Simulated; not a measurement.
# Hg4Zn4Br4S4, a composed functional: a self-consistent calculation at fixed positions

Program: an electronic-structure code (development build), plane waves with its own PAW datasets. The cell is a known structure type with other elements put in, at an estimated volume, with no exact symmetry. It was generated, and needn't be a real material.

## Input

Lengths are in Å, energies in eV and positions fractional. Keys for the starting density, mixing and convergence are left out.

```yaml
crystal:
  lattice:
    - [8.88871388, 0.02690933, -0.02513822]
    - [4.41691222, -8.97144378, -0.04221732]
    - [0.01287123, -0.01488403, -4.55321809]
  atoms:
    - { symbol: Hg, position: [0.731678, 0.999574, 0.474981] }
    - { symbol: Hg, position: [0.275815, 0.003505, 0.504302] }
    - { symbol: Hg, position: [0.867899, 0.293596, 0.505938] }
    - { symbol: Hg, position: [0.121457, 0.73301, 0.475472] }
    - { symbol: Zn, position: [0.605366, 0.283026, 0.050157] }
    - { symbol: Zn, position: [0.42456, 0.715664, 0.019031] }
    - { symbol: Zn, position: [0.882865, 0.706628, 0.967086] }
    - { symbol: Zn, position: [0.126655, 0.294212, 0.011757] }
    - { symbol: Br, position: [0.769163, 0.497862, 0.012273] }
    - { symbol: Br, position: [0.273789, 0.483721, 0.0026] }
    - { symbol: Br, position: [0.529638, 0.983261, 0.97697] }
    - { symbol: Br, position: [0.98714, 0.004478, 0.005285] }
    - { symbol: S, position: [0.598849, 0.243818, 0.464528] }
    - { symbol: S, position: [0.39293, 0.742133, 0.488408] }
    - { symbol: S, position: [0.860909, 0.752256, 0.502214] }
    - { symbol: S, position: [0.104437, 0.265635, 0.532164] }
kpoints:
  mp_grid: { grid: [3, 2, 4], shift: [0.5, 0.0, 0.5] }
magnetization:
  spin_polarized: false
scf:
  occupations: { method: fermi_dirac, width: 0.1303 }
  lower_state_search: "off"
hamiltonian:
  pseudopotentials: { kind: paw }
  xc:
    exchange: { pbe: { weight: 1.0, kappa: 1.182, mu: 0.1328 } }
    correlation: lda
basis:
  ecutwfc: 420
```

## Result

- Free energy: -83033.6541 eV per cell, -5189.6034 eV per atom (its zero depends on the PAW datasets)
- Energy extrapolated to zero smearing: -83033.5044 eV per cell
- Valence electrons: 180
- k-points at the start of the run: 12
- Spin: not polarised

Electrons near each atom are the smooth valence density's integral over a sphere (radii in Å: Hg 1.40, Zn 1.40, Br 1.40, S 1.32). The spheres may overlap, only waves up to 11 Å⁻¹ are summed, and the values aren't ionic charges.

| Atom | Electrons |
|---|---|
| Hg 1 | 18.93 |
| Hg 2 | 18.66 |
| Hg 3 | 18.96 |
| Hg 4 | 18.73 |
| Zn 5 | 11.60 |
| Zn 6 | 11.33 |
| Zn 7 | 11.37 |
| Zn 8 | 11.32 |
| Br 9 | 6.13 |
| Br 10 | 6.09 |
| Br 11 | 6.12 |
| Br 12 | 6.09 |
| S 13 | 5.82 |
| S 14 | 5.55 |
| S 15 | 5.80 |
| S 16 | 6.06 |

Long-wave Fourier components of the smooth valence density, as its integral over the cell times exp(-iG·r), in electrons:

| h k l | d, Å | Re | Im |
|---|---|---|---|
| 0 1 0 | 8.985 | 19.1 | 0.00 |
| 1 0 0 | 7.987 | 17.1 | 4.50 |
| 1 1 0 | 7.948 | 10.3 | -0.72 |
| 1 -1 0 | 4.981 | -27.7 | 0.31 |
| 1 2 0 | 4.953 | -27.3 | 4.23 |
| 0 0 1 | 4.553 | -21.5 | -7.14 |
| 0 2 0 | 4.492 | -30.2 | 6.23 |
| 2 1 0 | 4.444 | -35.0 | 1.26 |
| 0 1 1 | 4.072 | -34.6 | -0.67 |
| 0 1 -1 | 4.051 | -31.6 | 0.46 |
| 2 0 0 | 3.993 | -18.5 | 1.37 |
| 2 2 0 | 3.974 | -31.6 | 3.25 |
| 1 1 1 | 3.964 | -9.72 | -6.22 |
| 1 0 1 | 3.959 | -17.0 | 4.63 |

This state isn't known to be the ground state.
